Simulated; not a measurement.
# Ag2Si2Ca, PBEsol with spin-orbit coupling: a self-consistent calculation at fixed positions

Program: an electronic-structure code (development build), plane waves with its own PAW datasets. The cell is a known structure type with other elements put in, then strained and with its atoms displaced. It was generated, and needn't be a real material.

## Input

Lengths are in Å, energies in eV and positions fractional. Keys for the starting density, mixing and convergence are left out.

```yaml
crystal:
  lattice:
    - [0.016606, 4.416122, -0.012443]
    - [4.488514, 0.016606, -0.068853]
    - [2.339461, 2.232069, -5.369824]
  atoms:
    - { symbol: Ag, position: [0.770374, 0.24651, 0.494501] }
    - { symbol: Ag, position: [0.2354, 0.726858, 0.512841] }
    - { symbol: Si, position: [0.37042, 0.365852, 0.231346] }
    - { symbol: Si, position: [0.622733, 0.616619, 0.781136] }
    - { symbol: Ca, position: [0.001062, 0.973134, 0.009516] }
kpoints:
  mp_grid: { grid: [5, 5, 4], shift: [0.0, 0.5, 0.0] }
magnetization:
  noncollinear: true
  spin_orbit: true
scf:
  occupations: { method: methfessel_paxton, width: 0.0876 }
hamiltonian:
  pseudopotentials: { kind: paw_fr }
  xc: pbesol
basis:
  ecutwfc: 420
```

## Result

- Free energy: -18087.1484 eV per cell, -3617.4297 eV per atom (its zero depends on the PAW datasets)
- Energy extrapolated to zero smearing: -18087.1480 eV per cell
- Valence electrons: 56
- k-points at the start of the run: 51
- Spin: spinor wavefunctions, with every site's spin moment under 0.01 μB

Electrons near each atom are the smooth valence density's integral over a sphere (radii in Å: Ag 1.40, Si 1.40, Ca 1.40). The spheres may overlap, only waves up to 11 Å⁻¹ are summed, and the values aren't ionic charges.

| Atom | Electrons |
|---|---|
| Ag 1 | 18.13 |
| Ag 2 | 18.12 |
| Si 3 | 3.27 |
| Si 4 | 3.24 |
| Ca 5 | 8.35 |

Long-wave Fourier components of the smooth valence density, as its integral over the cell times exp(-iG·r), in electrons:

| h k l | d, Å | Re | Im |
|---|---|---|---|
| 0 0 1 | 5.327 | -24.2 | 0.25 |
| 0 1 1 | 4.183 | 3.70 | 0.72 |
| 0 1 0 | 4.089 | 2.11 | 0.86 |
| 1 0 1 | 4.088 | 2.05 | -0.34 |
| 1 0 0 | 4.071 | 7.38 | -0.17 |
| 1 1 1 | 3.159 | -17.8 | -0.42 |
| 1 -1 0 | 3.136 | -17.9 | 1.56 |
| 0 1 2 | 2.829 | 7.31 | 0.29 |
| 1 0 2 | 2.775 | 5.69 | -0.69 |
| 1 0 -1 | 2.760 | 2.09 | 0.31 |
| 1 1 2 | 2.749 | 29.1 | 0.67 |
| 0 1 -1 | 2.743 | 8.63 | 1.54 |
| 1 -1 -1 | 2.724 | 28.4 | -2.42 |
| 1 1 0 | 2.686 | 27.6 | 2.30 |

This state isn't known to be the ground state.
